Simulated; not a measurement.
# Cu4Sb2, PBE with spin-orbit coupling: a self-consistent calculation at fixed positions

Program: an electronic-structure code (development build), plane waves with its own PAW datasets. The cell matches entry 9008317 of the Crystallography Open Database, at 1.014 times its volume per atom.

## Input

Lengths are in Å, energies in eV and positions fractional. Keys for the starting density, mixing and convergence are left out.

```yaml
crystal:
  lattice:
    - [4.019213, 0.0, 0.0]
    - [0.0, 4.019213, 0.0]
    - [0.0, 0.0, 6.1327]
  atoms:
    - { symbol: Cu, position: [0.0, 0.0, 0.0] }
    - { symbol: Cu, position: [0.5, 0.5, 0.0] }
    - { symbol: Sb, position: [0.5, 0.0, 0.7] }
    - { symbol: Sb, position: [0.0, 0.5, 0.3] }
    - { symbol: Cu, position: [0.5, 0.0, 0.27] }
    - { symbol: Cu, position: [0.0, 0.5, 0.73] }
kpoints:
  mp_grid: { grid: [5, 5, 3], shift: [0.5, 0.5, 0.0] }
magnetization:
  noncollinear: true
  spin_orbit: true
scf:
  occupations: { method: gaussian, width: 0.0446 }
hamiltonian:
  pseudopotentials: { kind: paw_fr }
  xc: pbe
basis:
  ecutwfc: 420
```

## Result

- Free energy: -39475.7823 eV per cell, -6579.2970 eV per atom (its zero depends on the PAW datasets)
- Energy extrapolated to zero smearing: -39475.7797 eV per cell
- Valence electrons: 106
- k-points at the start of the run: 12
- Spin: spinor wavefunctions, with every site's spin moment under 0.01 μB

Electrons near each atom are the smooth valence density's integral over a sphere (radii in Å: Cu 1.40, Sb 1.40). The spheres may overlap, only waves up to 11 Å⁻¹ are summed, and the values aren't ionic charges.

| Atom | Electrons |
|---|---|
| Cu 1 | 18.66 |
| Cu 2 | 18.66 |
| Sb 3 | 13.10 |
| Sb 4 | 13.10 |
| Cu 5 | 18.61 |
| Cu 6 | 18.61 |

Long-wave Fourier components of the smooth valence density, as its integral over the cell times exp(-iG·r), in electrons:

| h k l | d, Å | Re | Im |
|---|---|---|---|
| 0 0 1 | 6.133 | 22.9 | 0.00 |
| 0 1 1 | 3.362 | 0.00 | -11.9 |
| 0 1 -1 | 3.362 | 0.00 | 11.9 |
| 1 0 1 | 3.362 | 0.00 | 11.9 |
| 1 0 -1 | 3.362 | 0.00 | -11.9 |
| 0 0 2 | 3.066 | -13.6 | 0.00 |
| 1 1 0 | 2.842 | -16.9 | 0.00 |
| 1 -1 0 | 2.842 | -16.9 | 0.00 |
| 1 1 1 | 2.579 | 35.1 | 0.00 |
| 1 1 -1 | 2.579 | 35.1 | 0.00 |
| 1 -1 1 | 2.579 | 35.1 | 0.00 |
| 1 -1 -1 | 2.579 | 35.1 | 0.00 |
| 0 1 2 | 2.438 | 0.00 | -2.10 |
| 0 1 -2 | 2.438 | 0.00 | 2.10 |

This state isn't known to be the ground state.
